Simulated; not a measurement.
# Cd12Nb4, PBE: a self-consistent calculation at fixed positions

Program: an electronic-structure code (development build), plane waves with its own PAW datasets. The cell is a slab in vacuum. It was generated, and needn't be a real material.

## Input

Lengths are in Å, energies in eV and positions fractional. Keys for the starting density, mixing and convergence are left out.

```yaml
crystal:
  lattice:
    - [4.192759, 0.0, 0.0]
    - [0.086664, -4.107295, 0.0]
    - [0.0, 0.0, 24.61322]
  atoms:
    - { symbol: Cd, position: [0.001147, 0.563099, 0.039024] }
    - { symbol: Cd, position: [0.076596, 0.425787, 0.190108] }
    - { symbol: Cd, position: [0.073132, 0.46675, 0.376432] }
    - { symbol: Cd, position: [0.085588, 0.420918, 0.543436] }
    - { symbol: Cd, position: [0.495341, 0.435886, 0.125395] }
    - { symbol: Cd, position: [0.464348, 0.481078, 0.29279] }
    - { symbol: Cd, position: [0.499947, 0.326685, 0.453188] }
    - { symbol: Cd, position: [0.519004, 0.3069, 0.611144] }
    - { symbol: Cd, position: [0.490137, 0.975976, 0.047015] }
    - { symbol: Cd, position: [0.523011, 0.949905, 0.218571] }
    - { symbol: Cd, position: [0.578069, 0.907318, 0.373674] }
    - { symbol: Cd, position: [0.584711, 0.92272, 0.541254] }
    - { symbol: Nb, position: [0.072901, 0.996296, 0.121384] }
    - { symbol: Nb, position: [0.03268, 0.969417, 0.292354] }
    - { symbol: Nb, position: [0.970278, 0.920809, 0.46194] }
    - { symbol: Nb, position: [0.082015, 0.874446, 0.611907] }
kpoints:
  mp_grid: { grid: [4, 5, 1], shift: [0.0, 0.0, 0.0] }
magnetization:
  spin_polarized: false
scf:
  occupations: { method: fermi_dirac }
  lower_state_search: "off"
hamiltonian:
  pseudopotentials: { kind: paw }
  xc: pbe
basis:
  ecutwfc: 420
```

## Result

- Free energy: -117248.4061 eV per cell, -7328.0254 eV per atom (its zero depends on the PAW datasets)
- Energy extrapolated to zero smearing: -117248.2737 eV per cell
- Valence electrons: 292
- k-points at the start of the run: 11
- Spin: not polarised

Electrons near each atom are the smooth valence density's integral over a sphere (radii in Å: Cd 1.40, Nb 1.40). The spheres may overlap, only waves up to 11 Å⁻¹ are summed, and the values aren't ionic charges.

| Atom | Electrons |
|---|---|
| Cd 1 | 18.87 |
| Cd 2 | 19.24 |
| Cd 3 | 19.10 |
| Cd 4 | 19.28 |
| Cd 5 | 19.25 |
| Cd 6 | 19.13 |
| Cd 7 | 19.16 |
| Cd 8 | 19.23 |
| Cd 9 | 19.02 |
| Cd 10 | 19.04 |
| Cd 11 | 19.13 |
| Cd 12 | 19.38 |
| Nb 13 | 11.61 |
| Nb 14 | 11.34 |
| Nb 15 | 11.44 |
| Nb 16 | 11.39 |

Long-wave Fourier components of the smooth valence density, as the integral over the cell of the density times exp(-iG·r), in electrons:

| h k l | d, Å | Re | Im |
|---|---|---|---|
| 0 0 1 | 24.613 | -58.8 | -108 |
| 0 0 2 | 12.307 | 40.4 | -52.1 |
| 0 0 3 | 8.204 | -5.93 | 0.05 |
| 0 0 4 | 6.153 | -16.9 | -42.7 |
| 0 0 5 | 4.923 | 27.5 | -3.56 |
| 1 0 0 | 4.192 | -31.2 | -16.7 |
| 1 0 1 | 4.132 | 0.63 | 7.67 |
| 1 0 -1 | 4.132 | 22.1 | -17.8 |
| 0 1 0 | 4.107 | -11.5 | -13.1 |
| 0 0 6 | 4.102 | -12.7 | -26.1 |
| 0 1 1 | 4.051 | -0.28 | 24.8 |
| 0 1 -1 | 4.051 | -5.27 | 4.45 |
| 1 0 2 | 3.968 | -5.45 | 12.7 |
| 1 0 -2 | 3.968 | 14.9 | 2.26 |

This state isn't known to be the ground state.
